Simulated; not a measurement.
# H4Br4, RPBE: a self-consistent calculation at fixed positions

Program: an electronic-structure code (development build), plane waves with its own PAW datasets. The cell is strained, with displaced atoms. It was generated, and needn't be a real material.

## Input

Lengths are in Å, energies in eV and positions fractional. Keys for the starting density, mixing and convergence are left out.

```yaml
crystal:
  lattice:
    - [-2.826914, -0.017315, 2.935062]
    - [2.82718, -5.949804, 2.969959]
    - [2.829369, 5.917362, 2.902886]
  atoms:
    - { symbol: H, position: [0.009096, 0.000661, 0.004107] }
    - { symbol: H, position: [0.006958, 0.503833, 0.495995] }
    - { symbol: H, position: [0.484407, 0.99326, 0.487284] }
    - { symbol: H, position: [0.489233, 0.495207, 0.008789] }
    - { symbol: Br, position: [0.999992, 0.22373, 0.750908] }
    - { symbol: Br, position: [0.01434, 0.732063, 0.244898] }
    - { symbol: Br, position: [0.527345, 0.260543, 0.254244] }
    - { symbol: Br, position: [0.4964, 0.744662, 0.748192] }
kpoints:
  mp_grid: { grid: [5, 3, 3], shift: [0.0, 0.0, 0.0] }
magnetization:
  spin_polarized: false
scf:
  occupations: { method: fermi_dirac }
  lower_state_search: "off"
hamiltonian:
  pseudopotentials: { kind: paw }
  xc: rpbe
basis:
  ecutwfc: 420
```

## Result

- Free energy: -11211.8481 eV per cell, -1401.4810 eV per atom (its zero depends on the PAW datasets)
- Energy extrapolated to zero smearing: -11211.7844 eV per cell
- Valence electrons: 32
- k-points at the start of the run: 23
- Spin: not polarised

Electrons near each atom are the smooth valence density's integral over a sphere (radii in Å: H 0.66, Br 1.40). The spheres may overlap, only waves up to 11 Å⁻¹ are summed, and the values aren't ionic charges.

| Atom | Electrons |
|---|---|
| H 1 | 0.34 |
| H 2 | 0.34 |
| H 3 | 0.35 |
| H 4 | 0.34 |
| Br 5 | 5.78 |
| Br 6 | 5.78 |
| Br 7 | 5.78 |
| Br 8 | 5.79 |

Long-wave Fourier components of the smooth valence density, as its integral over the cell times exp(-iG·r), in electrons:

| h k l | d, Å | Re | Im |
|---|---|---|---|
| 0 1 0 | 6.741 | -0.28 | 0.08 |
| 0 0 1 | 6.693 | 0.00 | -0.13 |
| 0 1 -1 | 5.933 | 0.10 | -1.56 |
| 0 1 1 | 4.074 | -0.08 | 1.44 |
| 1 0 0 | 4.072 | 0.04 | 0.06 |
| 0 2 -1 | 3.569 | -1.11 | 0.00 |
| 0 1 -2 | 3.548 | -0.37 | -0.12 |
| 1 1 0 | 3.542 | 1.60 | -0.08 |
| 1 0 1 | 3.520 | 0.64 | -0.01 |
| 1 0 -1 | 3.439 | -0.09 | -0.02 |
| 1 -1 0 | 3.432 | -0.47 | 0.03 |
| 0 2 0 | 3.370 | -11.1 | -1.63 |
| 1 1 -1 | 3.370 | -11.3 | 0.08 |
| 0 0 2 | 3.347 | -11.3 | -0.06 |

This state isn't known to be the ground state.
